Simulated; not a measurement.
# HSnGaCa4NP, a composed functional: a self-consistent calculation at fixed positions

Program: an electronic-structure code (development build), plane waves with its own PAW datasets. The cell is a stack of two films. It was generated, and needn't be a real material.

## Input

Lengths are in Å, energies in eV and positions fractional. Keys for the starting density, mixing and convergence are left out.

```yaml
crystal:
  lattice:
    - [4.557266, -0.061831, -0.036081]
    - [0.065783, -4.876514, 0.083415]
    - [-0.071364, -0.15507, 8.771083]
  atoms:
    - { symbol: H, position: [0.060668, 0.003398, 0.354995] }
    - { symbol: Sn, position: [0.551828, 0.491449, 0.218932] }
    - { symbol: Ga, position: [0.074873, 0.654122, 0.350857] }
    - { symbol: Ca, position: [0.063205, 0.046659, 0.08133] }
    - { symbol: Ca, position: [0.692215, 0.514322, 0.854087] }
    - { symbol: Ca, position: [0.702207, 0.003111, 0.590402] }
    - { symbol: Ca, position: [0.181881, 0.496859, 0.579565] }
    - { symbol: "N", position: [0.708662, 0.502794, 0.592294] }
    - { symbol: P, position: [0.19967, 0.993256, 0.861619] }
kpoints:
  mp_grid: { grid: [4, 4, 2], shift: [0.5, 0.0, 0.0] }
magnetization:
  spin_polarized: false
scf:
  occupations: { method: methfessel_paxton, width: 0.1055 }
  lower_state_search: "off"
hamiltonian:
  pseudopotentials: { kind: paw }
  xc: { exchange: r2scan, correlation: pbe }
basis:
  ecutwfc: 500
```

## Result

- Free energy: -18275.1223 eV per cell, -2030.5691 eV per atom (its zero depends on the PAW datasets)
- Energy extrapolated to zero smearing: -18275.1227 eV per cell
- Valence electrons: 78
- k-points at the start of the run: 16
- Spin: not polarised

Electrons near each atom are the smooth valence density's integral over a sphere (radii in Å: H 0.66, Sn 1.40, Ga 1.40, Ca 1.40, N 1.02, P 1.39). The spheres may overlap, only waves up to 11 Å⁻¹ are summed, and the values aren't ionic charges.

| Atom | Electrons |
|---|---|
| H 1 | 0.64 |
| Sn 2 | 12.26 |
| Ga 3 | 12.37 |
| Ca 4 | 8.92 |
| Ca 5 | 8.46 |
| Ca 6 | 8.46 |
| Ca 7 | 8.94 |
| N 8 | 4.84 |
| P 9 | 4.77 |

Long-wave Fourier components of the smooth valence density, as its integral over the cell times exp(-iG·r), in electrons:

| h k l | d, Å | Re | Im |
|---|---|---|---|
| 0 0 1 | 8.766 | -8.71 | -5.32 |
| 0 1 0 | 4.873 | -17.9 | 6.95 |
| 1 0 0 | 4.556 | 5.21 | 3.60 |
| 0 0 2 | 4.383 | -3.30 | -5.76 |
| 0 1 1 | 4.324 | 14.0 | -0.53 |
| 0 1 -1 | 4.197 | 3.92 | -12.2 |
| 1 0 -1 | 4.070 | 4.84 | 2.94 |
| 1 0 1 | 4.015 | -11.0 | -3.59 |
| 1 1 0 | 3.374 | 12.0 | 2.45 |
| 0 1 2 | 3.317 | 1.50 | -9.34 |
| 1 -1 0 | 3.283 | 6.49 | -8.70 |
| 0 1 -2 | 3.203 | 20.9 | 3.30 |
| 1 0 -2 | 3.185 | 4.14 | -8.97 |
| 1 1 1 | 3.162 | 15.9 | -29.6 |

This state isn't known to be the ground state.
